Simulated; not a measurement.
# Bi2S2, PBE with spin-orbit coupling: a self-consistent calculation at fixed positions

Program: an electronic-structure code (development build), plane waves with its own PAW datasets. The cell is a known structure type with other elements put in, at an estimated volume. It was generated, and needn't be a real material.

## Input

Lengths are in Å, energies in eV and positions fractional. Keys for the starting density, mixing and convergence are left out.

```yaml
crystal:
  lattice:
    - [3.03656, 2.889544, 0.0]
    - [3.03656, -2.889544, 0.0]
    - [0.986737, 0.0, -11.273945]
  atoms:
    - { symbol: Bi, position: [0.8018, 0.8018, 0.3518] }
    - { symbol: Bi, position: [0.1982, 0.1982, 0.6482] }
    - { symbol: S, position: [0.7311, 0.7311, 0.5971] }
    - { symbol: S, position: [0.2689, 0.2689, 0.4029] }
kpoints:
  mp_grid: { grid: [4, 4, 2], shift: [0.5, 0.5, 0.5] }
magnetization:
  noncollinear: true
  spin_orbit: true
scf:
  occupations: { method: fermi_dirac }
hamiltonian:
  pseudopotentials: { kind: paw_fr }
  xc: pbe
basis:
  ecutwfc: 420
```

## Result

- Free energy: -26681.0128 eV per cell, -6670.2532 eV per atom (its zero depends on the PAW datasets)
- Energy extrapolated to zero smearing: -26680.9674 eV per cell
- Valence electrons: 42
- k-points at the start of the run: 10
- Spin: spinor wavefunctions, with every site's spin moment under 0.01 μB

Electrons near each atom are the smooth valence density's integral over a sphere (radii in Å: Bi 1.40, S 1.32). The spheres may overlap, only waves up to 11 Å⁻¹ are summed, and the values aren't ionic charges.

| Atom | Electrons |
|---|---|
| Bi 1 | 12.69 |
| Bi 2 | 12.69 |
| S 3 | 5.16 |
| S 4 | 5.16 |

Long-wave Fourier components of the smooth valence density, as its integral over the cell times exp(-iG·r), in electrons:

| h k l | d, Å | Re | Im |
|---|---|---|---|
| 0 0 1 | 11.274 | -26.3 | 0.00 |
| 0 0 2 | 5.637 | -3.66 | 0.00 |
| 0 1 0 | 4.179 | 5.67 | 0.00 |
| 1 0 0 | 4.179 | 5.67 | 0.00 |
| 0 1 1 | 3.998 | 7.84 | 0.00 |
| 1 0 1 | 3.998 | 7.84 | 0.00 |
| 0 1 -1 | 3.844 | -13.7 | 0.00 |
| 1 0 -1 | 3.844 | -13.7 | 0.00 |
| 0 0 3 | 3.758 | 20.1 | 0.00 |
| 0 1 2 | 3.458 | -12.3 | 0.00 |
| 1 0 2 | 3.458 | -12.3 | 0.00 |
| 0 1 -2 | 3.264 | 8.18 | 0.00 |
| 1 0 -2 | 3.264 | 8.18 | 0.00 |
| 1 1 0 | 3.025 | -17.8 | 0.00 |

This state isn't known to be the ground state.
